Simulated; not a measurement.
# Br6Dy2, PBE +U: a self-consistent calculation at fixed positions

Program: an electronic-structure code (development build), plane waves with its own PAW datasets. The cell is a known structure type with other elements put in, then strained and with its atoms displaced. It was generated, and needn't be a real material.

## Input

Lengths are in Å, energies in eV and positions fractional. Keys for the starting density, mixing and convergence are left out.

```yaml
crystal:
  lattice:
    - [3.949223, 0.002608, -0.008337]
    - [1.970574, -6.076056, 0.014146]
    - [0.018586, 0.026374, -8.786534]
  atoms:
    - { symbol: Br, position: [0.60697, 0.84635, 0.742795] }
    - { symbol: Br, position: [0.445924, 0.204568, 0.267089] }
    - { symbol: Br, position: [0.181972, 0.673638, 0.427952] }
    - { symbol: Br, position: [0.85022, 0.322065, 0.933646] }
    - { symbol: Br, position: [0.870988, 0.293059, 0.551501] }
    - { symbol: Br, position: [0.135181, 0.701034, 0.076344] }
    - { symbol: Dy, position: [0.223125, 0.522764, 0.744876], spin: 5.0 }
    - { symbol: Dy, position: [0.752783, 0.512876, 0.244279], spin: 5.0 }
kpoints:
  mp_grid: { grid: [5, 3, 2], shift: [0.5, 0.0, 0.0] }
magnetization:
  spin_polarized: true
scf:
  occupations: { method: fermi_dirac }
hamiltonian:
  pseudopotentials: { kind: paw }
  xc: pbe
  hubbard:
    projectors: all-electron-ortho-atomic
    sites: [{ species: Dy, l: f, u_eff: 7.44 }]
basis:
  ecutwfc: 420
```

## Result

- Free energy: -37921.6238 eV per cell, -4740.2030 eV per atom (its zero depends on the PAW datasets)
- Energy extrapolated to zero smearing: -37921.6238 eV per cell
- Valence electrons: 82
- k-points at the start of the run: 16
- Spin: collinear
- Total spin moment of the cell: about 10.0 μB

Electrons near each atom are the smooth valence density's integral over a sphere (radii in Å: Br 1.40, Dy 1.40). The spheres may overlap, only waves up to 11 Å⁻¹ are summed, and the values aren't ionic charges. The spin moments are the program's own, from other spheres that don't overlap.

| Atom | Electrons | Spin moment, μB |
|---|---|---|
| Br 1 | 6.16 | -0.01 |
| Br 2 | 6.22 | -0.01 |
| Br 3 | 6.27 | -0.02 |
| Br 4 | 6.18 | -0.02 |
| Br 5 | 6.15 | -0.02 |
| Br 6 | 6.24 | -0.01 |
| Dy 7 | 17.66 | 5.00 |
| Dy 8 | 17.85 | 4.98 |

Long-wave Fourier components of the smooth valence density, as its integral over the cell times exp(-iG·r), in electrons:

| h k l | d, Å | Re | Im |
|---|---|---|---|
| 0 0 1 | 8.786 | -1.20 | -1.12 |
| 0 1 0 | 6.077 | -37.6 | 2.90 |
| 0 1 -1 | 5.012 | 2.18 | -1.01 |
| 0 1 1 | 4.984 | -2.85 | 3.06 |
| 0 0 2 | 4.393 | -27.5 | -1.07 |
| 1 0 0 | 3.757 | 5.16 | 0.90 |
| 1 1 0 | 3.755 | 0.47 | 1.76 |
| 0 1 -2 | 3.571 | 19.0 | -4.55 |
| 0 1 2 | 3.550 | 22.7 | -2.82 |
| 1 0 1 | 3.462 | 19.6 | 4.27 |
| 1 1 1 | 3.455 | -18.4 | -1.94 |
| 1 1 -1 | 3.450 | 17.9 | -0.01 |
| 1 0 -1 | 3.447 | -18.0 | -0.88 |
| 0 2 0 | 3.039 | 12.8 | -4.68 |

This state isn't known to be the ground state. An open f shell has many self-consistent states, and a run often ends in a higher one.
